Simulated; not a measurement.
# NaScNi2, r2SCAN: a self-consistent calculation at fixed positions

Program: an electronic-structure code (development build), plane waves with its own PAW datasets. The cell is a known structure type with other elements put in, at an estimated volume. It was generated, and needn't be a real material.

## Input

Lengths are in Å, energies in eV and positions fractional. Keys for the starting density, mixing and convergence are left out.

```yaml
crystal:
  lattice:
    - [3.237451, 0.0, 0.0]
    - [-1.618726, 2.803719, 0.0]
    - [0.0, -1.869142, 5.545725]
  atoms:
    - { symbol: Na, position: [0.5, 0.0, 0.5] }
    - { symbol: Sc, position: [0.0, 0.0, 0.0] }
    - { symbol: Ni, position: [0.262, 0.524, 0.786] }
    - { symbol: Ni, position: [0.738, 0.476, 0.214] }
kpoints:
  mp_grid: { grid: [6, 7, 3], shift: [0.5, 0.5, 0.5] }
magnetization:
  spin_polarized: false
scf:
  occupations: { method: fermi_dirac }
  lower_state_search: "off"
hamiltonian:
  pseudopotentials: { kind: paw }
  xc: r2scan
basis:
  ecutwfc: 500
```

## Result

- Free energy: -15315.3517 eV per cell, -3828.8379 eV per atom (its zero depends on the PAW datasets)
- Energy extrapolated to zero smearing: -15315.3320 eV per cell
- Valence electrons: 56
- k-points at the start of the run: 63
- Spin: not polarised

Electrons near each atom are the smooth valence density's integral over a sphere (radii in Å: Na 1.40, Sc 1.40, Ni 1.38). The spheres may overlap, only waves up to 11 Å⁻¹ are summed, and the values aren't ionic charges.

| Atom | Electrons |
|---|---|
| Na 1 | 8.86 |
| Sc 2 | 10.87 |
| Ni 3 | 18.09 |
| Ni 4 | 18.09 |

Long-wave Fourier components of the smooth valence density, as its integral over the cell times exp(-iG·r), in electrons:

| h k l | d, Å | Re | Im |
|---|---|---|---|
| 0 0 1 | 5.546 | 8.53 | 0.00 |
| 0 0 2 | 2.773 | -11.2 | 0.00 |
| 0 1 -1 | 2.765 | -2.46 | 0.00 |
| 1 0 0 | 2.765 | -2.46 | 0.00 |
| 1 -1 0 | 2.765 | -2.46 | 0.00 |
| 1 0 -1 | 2.657 | -13.3 | 0.00 |
| 0 1 0 | 2.657 | -13.3 | 0.00 |
| 1 -1 1 | 2.657 | -13.3 | 0.00 |
| 0 1 -2 | 2.325 | 33.3 | 0.00 |
| 1 0 1 | 2.325 | 33.3 | 0.00 |
| 1 -1 -1 | 2.325 | 33.3 | 0.00 |
| 0 1 1 | 2.144 | -9.35 | 0.00 |
| 1 0 -2 | 2.144 | -9.35 | 0.00 |
| 1 -1 2 | 2.144 | -9.35 | 0.00 |

This state isn't known to be the ground state.
